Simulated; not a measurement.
# In2Sb4S7Si2, r2SCAN: a self-consistent calculation at fixed positions

Program: an electronic-structure code (development build), plane waves with its own PAW datasets. The cell is a crystal's, with a point defect. It was generated, and needn't be a real material.

## Input

Lengths are in Å, energies in eV and positions fractional. Keys for the starting density, mixing and convergence are left out.

```yaml
crystal:
  lattice:
    - [0.003352, 3.725413, 0.003216]
    - [9.834099, -1.853961, -0.04019]
    - [-4.261336, 1.850412, -9.975996]
  atoms:
    - { symbol: In, position: [0.374618, 0.091631, 0.433675] }
    - { symbol: In, position: [0.645236, 0.886722, 0.575634] }
    - { symbol: Sb, position: [0.089579, 0.291608, 0.211684] }
    - { symbol: Sb, position: [0.939842, 0.679337, 0.801265] }
    - { symbol: Sb, position: [0.666597, 0.320726, 0.922044] }
    - { symbol: Sb, position: [0.247832, 0.678904, 0.085514] }
    - { symbol: S, position: [0.254803, 0.066209, 0.615566] }
    - { symbol: S, position: [0.796673, 0.911785, 0.348075] }
    - { symbol: S, position: [0.319527, 0.527485, 0.869332] }
    - { symbol: S, position: [0.649398, 0.488733, 0.123059] }
    - { symbol: S, position: [0.898314, 0.833097, 0.022897] }
    - { symbol: S, position: [0.446705, 0.124963, 0.215999] }
    - { symbol: S, position: [0.563671, 0.869313, 0.792753] }
    - { symbol: Si, position: [0.910733, 0.335086, 0.533235] }
    - { symbol: Si, position: [0.130024, 0.670854, 0.45358] }
kpoints:
  mp_grid: { grid: [5, 2, 2], shift: [0.0, 0.5, 0.0] }
magnetization:
  spin_polarized: false
scf:
  occupations: { method: gaussian, width: 0.0631 }
  lower_state_search: "off"
hamiltonian:
  pseudopotentials: { kind: paw }
  xc: r2scan
basis:
  ecutwfc: 500
```

## Result

- Free energy: -44832.9644 eV per cell, -2988.8643 eV per atom (its zero depends on the PAW datasets)
- Energy extrapolated to zero smearing: -44832.9539 eV per cell
- Valence electrons: 136
- k-points at the start of the run: 10
- Spin: not polarised

Electrons near each atom are the smooth valence density's integral over a sphere (radii in Å: In 1.40, Sb 1.40, S 1.32, Si 1.40). The spheres may overlap, only waves up to 11 Å⁻¹ are summed, and the values aren't ionic charges.

| Atom | Electrons |
|---|---|
| In 1 | 11.94 |
| In 2 | 11.68 |
| Sb 3 | 13.01 |
| Sb 4 | 13.14 |
| Sb 5 | 13.13 |
| Sb 6 | 13.16 |
| S 7 | 5.72 |
| S 8 | 5.44 |
| S 9 | 5.57 |
| S 10 | 5.56 |
| S 11 | 5.45 |
| S 12 | 5.41 |
| S 13 | 5.33 |
| Si 14 | 2.72 |
| Si 15 | 2.75 |

Long-wave Fourier components of the smooth valence density, as its integral over the cell times exp(-iG·r), in electrons:

| h k l | d, Å | Re | Im |
|---|---|---|---|
| 0 0 1 | 9.994 | 12.0 | -2.07 |
| 0 1 0 | 9.060 | 3.54 | 6.56 |
| 0 1 -1 | 8.576 | -15.1 | 7.54 |
| 0 1 1 | 5.699 | -52.3 | 1.51 |
| 0 1 -2 | 5.343 | -1.39 | 5.73 |
| 0 0 2 | 4.997 | 4.67 | -0.31 |
| 0 2 -1 | 4.906 | -15.2 | -0.96 |
| 0 2 0 | 4.530 | -17.8 | 1.21 |
| 0 2 -2 | 4.288 | 4.87 | 3.28 |
| 0 1 2 | 3.795 | 13.0 | 0.97 |
| 1 0 0 | 3.642 | -2.26 | -0.88 |
| 1 -1 1 | 3.639 | 4.14 | -7.17 |
| 0 2 1 | 3.629 | -21.6 | 3.40 |
| 0 1 -3 | 3.616 | -17.4 | -0.57 |

This state isn't known to be the ground state.
